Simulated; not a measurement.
# Er2Fe2O8, a composed functional: a self-consistent calculation at fixed positions

Program: an electronic-structure code (development build), plane waves with its own PAW datasets. The cell is a known structure type with other elements put in, at an estimated volume. It was generated, and needn't be a real material.

## Input

Lengths are in Å, energies in eV and positions fractional. Keys for the starting density, mixing and convergence are left out.

```yaml
crystal:
  lattice:
    - [0.0, 4.89213946, 0.0]
    - [4.89213946, 0.0, 0.0]
    - [2.44606973, 2.44606973, -5.44804183]
  atoms:
    - { symbol: Er, position: [0.875, 0.625, 0.75] }
    - { symbol: Er, position: [0.125, 0.375, 0.25] }
    - { symbol: Fe, position: [0.375, 0.125, 0.75] }
    - { symbol: Fe, position: [0.625, 0.875, 0.25] }
    - { symbol: O, position: [0.7104, 0.3514, 0.5892] }
    - { symbol: O, position: [0.8514, 0.7004, 0.0892] }
    - { symbol: O, position: [0.2004, 0.0594, 0.5892] }
    - { symbol: O, position: [0.5594, 0.2104, 0.0892] }
    - { symbol: O, position: [0.2896, 0.6486, 0.4108] }
    - { symbol: O, position: [0.1486, 0.2996, 0.9108] }
    - { symbol: O, position: [0.7996, 0.9406, 0.4108] }
    - { symbol: O, position: [0.4406, 0.7896, 0.9108] }
kpoints:
  mp_grid: { grid: [4, 4, 4], shift: [0.0, 0.0, 0.0] }
magnetization:
  spin_polarized: false
scf:
  occupations: { method: fermi_dirac }
  lower_state_search: standard
hamiltonian:
  pseudopotentials: { kind: paw }
  xc: { exchange: r2scan, correlation: pbe }
basis:
  ecutwfc: 500
```

## Result

- Free energy: -37712.2823 eV per cell, -3142.6902 eV per atom (its zero depends on the PAW datasets)
- Energy extrapolated to zero smearing: -37711.8729 eV per cell
- Valence electrons: 124
- k-points at the start of the run: 36 (the crystal's symmetry wasn't imposed)
- Spin: not polarised

Electrons near each atom are the smooth valence density's integral over a sphere (radii in Å: Er 1.40, Fe 1.40, O 0.95). The spheres may overlap, only waves up to 11 Å⁻¹ are summed, and the values aren't ionic charges.

| Atom | Electrons |
|---|---|
| Er 1 | 20.04 |
| Er 2 | 20.04 |
| Fe 3 | 18.38 |
| Fe 4 | 18.38 |
| O 5 | 5.78 |
| O 6 | 5.77 |
| O 7 | 5.78 |
| O 8 | 5.77 |
| O 9 | 5.78 |
| O 10 | 5.77 |
| O 11 | 5.78 |
| O 12 | 5.77 |

Long-wave Fourier components of the smooth valence density, as its integral over the cell times exp(-iG·r), in electrons:

| h k l | d, Å | Re | Im |
|---|---|---|---|
| 0 1 0 | 4.463 | -3.18 | 0.00 |
| 0 1 1 | 4.463 | -3.18 | 0.00 |
| 1 0 0 | 4.463 | 3.17 | 0.00 |
| 1 0 1 | 4.463 | -3.17 | 0.00 |
| 1 1 0 | 2.920 | -50.0 | 0.00 |
| 1 1 2 | 2.920 | 50.0 | 0.00 |
| 1 -1 1 | 2.920 | 50.0 | 0.00 |
| 1 -1 -1 | 2.920 | -50.0 | 0.00 |
| 0 1 2 | 2.916 | -3.82 | 0.00 |
| 0 1 -1 | 2.916 | -3.82 | 0.00 |
| 1 0 2 | 2.916 | 3.78 | 0.00 |
| 1 0 -1 | 2.916 | -3.78 | 0.00 |
| 0 0 2 | 2.724 | -33.6 | 0.00 |
| 0 2 1 | 2.446 | 25.3 | 0.00 |

This state isn't known to be the ground state.
